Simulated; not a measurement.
# Mn2Re2Zn, PBE: a self-consistent calculation at fixed positions

Program: an electronic-structure code (development build), plane waves with its own PAW datasets. The cell is a known structure type with other elements put in, at an estimated volume. It was generated, and needn't be a real material.

## Input

Lengths are in Å, energies in eV and positions fractional. Keys for the starting density, mixing and convergence are left out.

```yaml
crystal:
  lattice:
    - [3.850117, 0.0, 0.0]
    - [-1.925058, 3.334301, 0.0]
    - [0.0, 0.0, 6.172961]
  atoms:
    - { symbol: Mn, position: [0.3333, 0.6667, 0.36944] }
    - { symbol: Mn, position: [0.6667, 0.3333, 0.63056] }
    - { symbol: Re, position: [0.3333, 0.6667, 0.76793] }
    - { symbol: Re, position: [0.6667, 0.3333, 0.23207] }
    - { symbol: Zn, position: [0.0, 0.0, 0.0] }
kpoints:
  mp_grid: { grid: [5, 5, 3], shift: [0.0, 0.0, 0.5] }
magnetization:
  spin_polarized: false
scf:
  occupations: { method: fermi_dirac, width: 0.039 }
  lower_state_search: "off"
hamiltonian:
  pseudopotentials: { kind: paw }
  xc: pbe
basis:
  ecutwfc: 420
```

## Result

- Free energy: -32848.9173 eV per cell, -6569.7835 eV per atom (its zero depends on the PAW datasets)
- Energy extrapolated to zero smearing: -32848.8983 eV per cell
- Valence electrons: 72
- k-points at the start of the run: 24
- Spin: not polarised

Electrons near each atom are the smooth valence density's integral over a sphere (radii in Å: Mn 1.40, Re 1.40, Zn 1.40). The spheres may overlap, only waves up to 11 Å⁻¹ are summed, and the values aren't ionic charges.

| Atom | Electrons |
|---|---|
| Mn 1 | 15.10 |
| Mn 2 | 15.10 |
| Re 3 | 13.80 |
| Re 4 | 13.80 |
| Zn 5 | 11.60 |

Long-wave Fourier components of the smooth valence density, as its integral over the cell times exp(-iG·r), in electrons:

| h k l | d, Å | Re | Im |
|---|---|---|---|
| 0 0 1 | 6.173 | -4.88 | 0.00 |
| 1 0 0 | 3.334 | -11.2 | 0.00 |
| 0 1 0 | 3.334 | -11.2 | 0.00 |
| 1 -1 0 | 3.334 | -11.2 | 0.00 |
| 0 0 2 | 3.087 | -9.50 | 0.00 |
| 0 1 1 | 2.934 | 13.6 | 0.00 |
| 0 1 -1 | 2.934 | 15.2 | 0.00 |
| 1 0 1 | 2.934 | 15.2 | 0.00 |
| 1 0 -1 | 2.934 | 13.6 | 0.00 |
| 1 -1 1 | 2.934 | 13.6 | 0.00 |
| 1 -1 -1 | 2.934 | 15.2 | 0.00 |
| 0 1 2 | 2.265 | -3.41 | 0.00 |
| 0 1 -2 | 2.265 | 29.7 | 0.00 |
| 1 0 2 | 2.265 | 29.7 | 0.00 |

This state isn't known to be the ground state.
